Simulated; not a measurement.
# F6KYCs2, PBE: a self-consistent calculation at fixed positions

Program: an electronic-structure code (development build), plane waves with its own PAW datasets. The cell matches entry 1539460 of the Crystallography Open Database, at 0.975 times its volume per atom.

## Input

Lengths are in Å, energies in eV and positions fractional. Keys for the starting density, mixing and convergence are left out.

```yaml
crystal:
  lattice:
    - [0.0, 4.682426, 4.682426]
    - [4.682426, 0.0, 4.682426]
    - [4.682426, 4.682426, 0.0]
  atoms:
    - { symbol: F, position: [0.775, 0.225, 0.225] }
    - { symbol: F, position: [0.225, 0.775, 0.225] }
    - { symbol: F, position: [0.225, 0.775, 0.775] }
    - { symbol: F, position: [0.775, 0.225, 0.775] }
    - { symbol: F, position: [0.225, 0.225, 0.775] }
    - { symbol: F, position: [0.775, 0.775, 0.225] }
    - { symbol: K, position: [0.5, 0.5, 0.5] }
    - { symbol: "Y", position: [0.0, 0.0, 0.0] }
    - { symbol: Cs, position: [0.25, 0.25, 0.25] }
    - { symbol: Cs, position: [0.75, 0.75, 0.75] }
kpoints:
  mp_grid: { grid: [4, 4, 4], shift: [0.0, 0.0, 0.0] }
magnetization:
  spin_polarized: false
scf:
  occupations: { method: cold, width: 0.0161 }
  lower_state_search: "off"
hamiltonian:
  pseudopotentials: { kind: paw }
  xc: pbe
basis:
  ecutwfc: 420
```

## Result

- Free energy: -21594.6658 eV per cell, -2159.4666 eV per atom (its zero depends on the PAW datasets)
- Energy extrapolated to zero smearing: -21594.6658 eV per cell
- Valence electrons: 80
- k-points at the start of the run: 8
- Spin: not polarised

Electrons near each atom are the smooth valence density's integral over a sphere (radii in Å: F 0.96, K 1.40, Y 1.40, Cs 1.40). The spheres may overlap, only waves up to 11 Å⁻¹ are summed, and the values aren't ionic charges.

| Atom | Electrons |
|---|---|
| F 1 | 6.73 |
| F 2 | 6.73 |
| F 3 | 6.73 |
| F 4 | 6.73 |
| F 5 | 6.73 |
| F 6 | 6.73 |
| K 7 | 7.90 |
| Y 8 | 9.37 |
| Cs 9 | 6.69 |
| Cs 10 | 6.69 |

Long-wave Fourier components of the smooth valence density, as its integral over the cell times exp(-iG·r), in electrons:

| h k l | d, Å | Re | Im |
|---|---|---|---|
| 0 0 1 | 5.407 | 7.24 | 0.00 |
| 0 1 0 | 5.407 | 7.24 | 0.00 |
| 1 0 0 | 5.407 | 7.24 | 0.00 |
| 1 1 1 | 5.407 | 7.24 | 0.00 |
| 0 1 1 | 4.682 | 17.1 | 0.00 |
| 1 0 1 | 4.682 | 17.1 | 0.00 |
| 1 1 0 | 4.682 | 17.1 | 0.00 |
| 0 1 -1 | 3.311 | 8.05 | 0.00 |
| 1 0 -1 | 3.311 | 8.05 | 0.00 |
| 1 1 2 | 3.311 | 8.05 | 0.00 |
| 1 -1 0 | 3.311 | 8.05 | 0.00 |
| 1 2 1 | 3.311 | 8.05 | 0.00 |
| 2 1 1 | 3.311 | 8.05 | 0.00 |
| 0 1 2 | 2.824 | -1.35 | 0.00 |

This state isn't known to be the ground state.
